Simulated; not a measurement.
# As4FeS7, r2SCAN: a self-consistent calculation at fixed positions

Program: an electronic-structure code (development build), plane waves with its own PAW datasets. The cell is a known structure type with other elements put in, at an estimated volume. It was generated, and needn't be a real material.

## Input

Lengths are in Å, energies in eV and positions fractional. Keys for the starting density, mixing and convergence are left out.

```yaml
crystal:
  lattice:
    - [0.0, 3.805405, 0.0]
    - [6.119477, -1.902703, 0.0]
    - [2.815561, 0.0, -10.981806]
  atoms:
    - { symbol: As, position: [0.12117, 0.24234, 0.07517] }
    - { symbol: As, position: [0.87883, 0.75766, 0.92483] }
    - { symbol: As, position: [0.32044, 0.64088, 0.33851] }
    - { symbol: As, position: [0.67956, 0.35912, 0.66149] }
    - { symbol: Fe, position: [0.0, 0.0, 0.5] }
    - { symbol: S, position: [0.9703, 0.9406, 0.3067] }
    - { symbol: S, position: [0.0297, 0.0594, 0.6933] }
    - { symbol: S, position: [0.2552, 0.5104, 0.8564] }
    - { symbol: S, position: [0.7448, 0.4896, 0.1436] }
    - { symbol: S, position: [0.3536, 0.7072, 0.5475] }
    - { symbol: S, position: [0.6464, 0.2928, 0.4525] }
    - { symbol: S, position: [0.5, 0.0, 0.0] }
kpoints:
  mp_grid: { grid: [5, 3, 2], shift: [0.5, 0.5, 0.0] }
magnetization:
  spin_polarized: false
scf:
  occupations: { method: fermi_dirac }
  lower_state_search: "off"
hamiltonian:
  pseudopotentials: { kind: paw }
  xc: r2scan
basis:
  ecutwfc: 500
```

## Result

- Free energy: -30284.0797 eV per cell, -2523.6733 eV per atom (its zero depends on the PAW datasets)
- Energy extrapolated to zero smearing: -30284.0709 eV per cell
- Valence electrons: 118
- k-points at the start of the run: 16
- Spin: not polarised

Electrons near each atom are the smooth valence density's integral over a sphere (radii in Å: As 1.40, Fe 1.40, S 1.32). The spheres may overlap, only waves up to 11 Å⁻¹ are summed, and the values aren't ionic charges.

| Atom | Electrons |
|---|---|
| As 1 | 13.60 |
| As 2 | 13.60 |
| As 3 | 13.59 |
| As 4 | 13.59 |
| Fe 5 | 15.53 |
| S 6 | 5.22 |
| S 7 | 5.22 |
| S 8 | 5.13 |
| S 9 | 5.13 |
| S 10 | 5.20 |
| S 11 | 5.20 |
| S 12 | 5.19 |

Long-wave Fourier components of the smooth valence density, as its integral over the cell times exp(-iG·r), in electrons:

| h k l | d, Å | Re | Im |
|---|---|---|---|
| 0 0 1 | 10.982 | -7.10 | 0.00 |
| 0 1 0 | 5.928 | 0.72 | 0.00 |
| 0 1 1 | 5.860 | -0.94 | 0.00 |
| 0 0 2 | 5.491 | 21.2 | 0.00 |
| 0 1 -1 | 4.747 | -11.1 | 0.00 |
| 0 1 2 | 4.644 | -15.0 | 0.00 |
| 0 0 3 | 3.661 | 11.7 | 0.00 |
| 1 -1 0 | 3.623 | 17.9 | 0.00 |
| 1 0 0 | 3.623 | 17.9 | 0.00 |
| 0 1 -2 | 3.606 | 49.4 | 0.00 |
| 0 1 3 | 3.531 | -36.3 | 0.00 |
| 1 0 1 | 3.521 | -11.1 | 0.00 |
| 1 -1 -1 | 3.521 | -11.1 | 0.00 |
| 1 0 -1 | 3.366 | 20.1 | 0.00 |

This state isn't known to be the ground state.
